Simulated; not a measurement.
# Co2Sb2S2, r2SCAN: a self-consistent calculation at fixed positions

Program: an electronic-structure code (development build), plane waves with its own PAW datasets. The cell is strained, with displaced atoms. It was generated, and needn't be a real material.

## Input

Lengths are in Å, energies in eV and positions fractional. Keys for the starting density, mixing and convergence are left out.

```yaml
crystal:
  lattice:
    - [4.771663, -0.000253, 0.000411]
    - [-0.000304, 5.730914, -0.000652]
    - [0.000304, -0.000402, 3.533065]
  atoms:
    - { symbol: Co, position: [0.328084, 0.967372, 0.974431] }
    - { symbol: Co, position: [0.712324, 0.485262, 0.428484] }
    - { symbol: Sb, position: [0.036751, 0.38679, 0.025532] }
    - { symbol: Sb, position: [0.956821, 0.855498, 0.575451] }
    - { symbol: S, position: [0.431068, 0.657341, 0.003158] }
    - { symbol: S, position: [0.520858, 0.119872, 0.523619] }
kpoints:
  mp_grid: { grid: [4, 3, 5], shift: [0.0, 0.0, 0.0] }
magnetization:
  spin_polarized: false
scf:
  occupations: { method: fermi_dirac, width: 0.0432 }
  lower_state_search: "off"
hamiltonian:
  pseudopotentials: { kind: paw }
  xc: r2scan
basis:
  ecutwfc: 500
```

## Result

- Free energy: -25072.1210 eV per cell, -4178.6868 eV per atom (its zero depends on the PAW datasets)
- Energy extrapolated to zero smearing: -25072.1110 eV per cell
- Valence electrons: 76
- k-points at the start of the run: 31
- Spin: not polarised

Electrons near each atom are the smooth valence density's integral over a sphere (radii in Å: Co 1.39, Sb 1.40, S 1.32). The spheres may overlap, only waves up to 11 Å⁻¹ are summed, and the values aren't ionic charges.

| Atom | Electrons |
|---|---|
| Co 1 | 17.99 |
| Co 2 | 17.32 |
| Sb 3 | 13.40 |
| Sb 4 | 13.23 |
| S 5 | 6.08 |
| S 6 | 5.68 |

Long-wave Fourier components of the smooth valence density, as the integral over the cell of the density times exp(-iG·r), in electrons:

| h k l | d, Å | Re | Im |
|---|---|---|---|
| 0 1 0 | 5.731 | -1.22 | 4.14 |
| 1 0 0 | 4.772 | 4.09 | 0.60 |
| 1 -1 0 | 3.667 | -7.01 | -20.8 |
| 1 1 0 | 3.667 | -3.87 | -20.9 |
| 0 0 1 | 3.533 | 2.20 | -0.39 |
| 0 1 -1 | 3.008 | 13.5 | -15.8 |
| 0 1 1 | 3.007 | 4.10 | 6.98 |
| 0 2 0 | 2.865 | 21.9 | 19.4 |
| 1 0 1 | 2.840 | 3.52 | -24.4 |
| 1 0 -1 | 2.839 | -7.77 | -29.1 |
| 1 -1 1 | 2.545 | -17.1 | 15.9 |
| 1 1 -1 | 2.544 | -5.96 | -13.3 |
| 1 1 1 | 2.544 | -19.9 | -13.2 |
| 1 -1 -1 | 2.544 | -16.5 | 13.1 |

This state isn't known to be the ground state. Spin polarisation was switched off, and a magnetic state may lie much lower.
